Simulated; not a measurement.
# B2CTbNi2, PBE +U: a self-consistent calculation at fixed positions

Program: an electronic-structure code (development build), plane waves with its own PAW datasets. The cell is a crystal's, with a point defect. It was generated, and needn't be a real material.

## Input

Lengths are in Å, energies in eV and positions fractional. Keys for the starting density, mixing and convergence are left out.

```yaml
crystal:
  lattice:
    - [0.006877, 3.506204, -0.02509]
    - [3.447666, 0.006877, 0.027606]
    - [1.686619, 1.793488, -5.279508]
  atoms:
    - { symbol: B, position: [0.004666, 0.993478, 0.000366] }
    - { symbol: C, position: [0.14924, 0.135566, 0.71611] }
    - { symbol: B, position: [0.865166, 0.845259, 0.286482] }
    - { symbol: Tb, position: [0.507759, 0.502925, 0.004321] }
    - { symbol: Ni, position: [0.756757, 0.245496, 0.513955] }
    - { symbol: Ni, position: [0.249331, 0.751172, 0.490378] }
kpoints:
  mp_grid: { grid: [5, 6, 4], shift: [0.0, 0.5, 0.0] }
magnetization:
  spin_polarized: true
scf:
  occupations: { method: fermi_dirac, width: 0.0263 }
hamiltonian:
  pseudopotentials: { kind: paw }
  xc: pbe
  hubbard:
    projectors: all-electron-ortho-atomic
    sites:
      - { species: Ni, l: d, u_eff: 3.89 }
      - { species: Tb, l: f, u_eff: 7.04 }
total_charge: -1
basis:
  ecutwfc: 420
```

## Result

- Free energy: -22166.4318 eV per cell, -3694.4053 eV per atom (its zero depends on the PAW datasets)
- Energy extrapolated to zero smearing: -22166.4284 eV per cell
- Valence electrons: 66
- k-points at the start of the run: 60
- Spin: collinear
- Total spin moment of the cell: about 6.1 μB

Electrons near each atom are the smooth valence density's integral over a sphere (radii in Å: B 1.15, C 1.06, Tb 1.40, Ni 1.38). The spheres may overlap, only waves up to 11 Å⁻¹ are summed, and the values aren't ionic charges. The spin moments are the program's own, from other spheres that don't overlap.

| Atom | Electrons | Spin moment, μB |
|---|---|---|
| B 1 | 3.88 | -0.01 |
| C 2 | 4.03 | -0.01 |
| B 3 | 3.42 | -0.01 |
| Tb 4 | 17.13 | 5.97 |
| Ni 5 | 18.45 | -0.01 |
| Ni 6 | 18.45 | 0.01 |

Long-wave Fourier components of the smooth valence density, as its integral over the cell times exp(-iG·r), in electrons:

| h k l | d, Å | Re | Im |
|---|---|---|---|
| 0 0 1 | 5.280 | -15.7 | 0.93 |
| 1 0 1 | 3.341 | -10.8 | 1.56 |
| 1 0 0 | 3.313 | -7.38 | -0.29 |
| 0 1 0 | 3.292 | -7.52 | -0.26 |
| 0 1 1 | 3.262 | -6.35 | 1.46 |
| 0 0 2 | 2.640 | 34.0 | -1.64 |
| 1 0 2 | 2.502 | -6.94 | 1.28 |
| 0 1 -1 | 2.482 | -13.4 | -0.59 |
| 1 0 -1 | 2.466 | -9.81 | -0.08 |
| 1 1 1 | 2.463 | -11.0 | -0.34 |
| 1 -1 0 | 2.453 | -11.1 | 0.07 |
| 0 1 2 | 2.444 | -14.1 | 1.03 |
| 1 -1 1 | 2.243 | 31.9 | -0.73 |
| 1 1 0 | 2.233 | 31.9 | -1.53 |

This state isn't known to be the ground state. An open f shell has many self-consistent states, and a run often ends in a higher one.
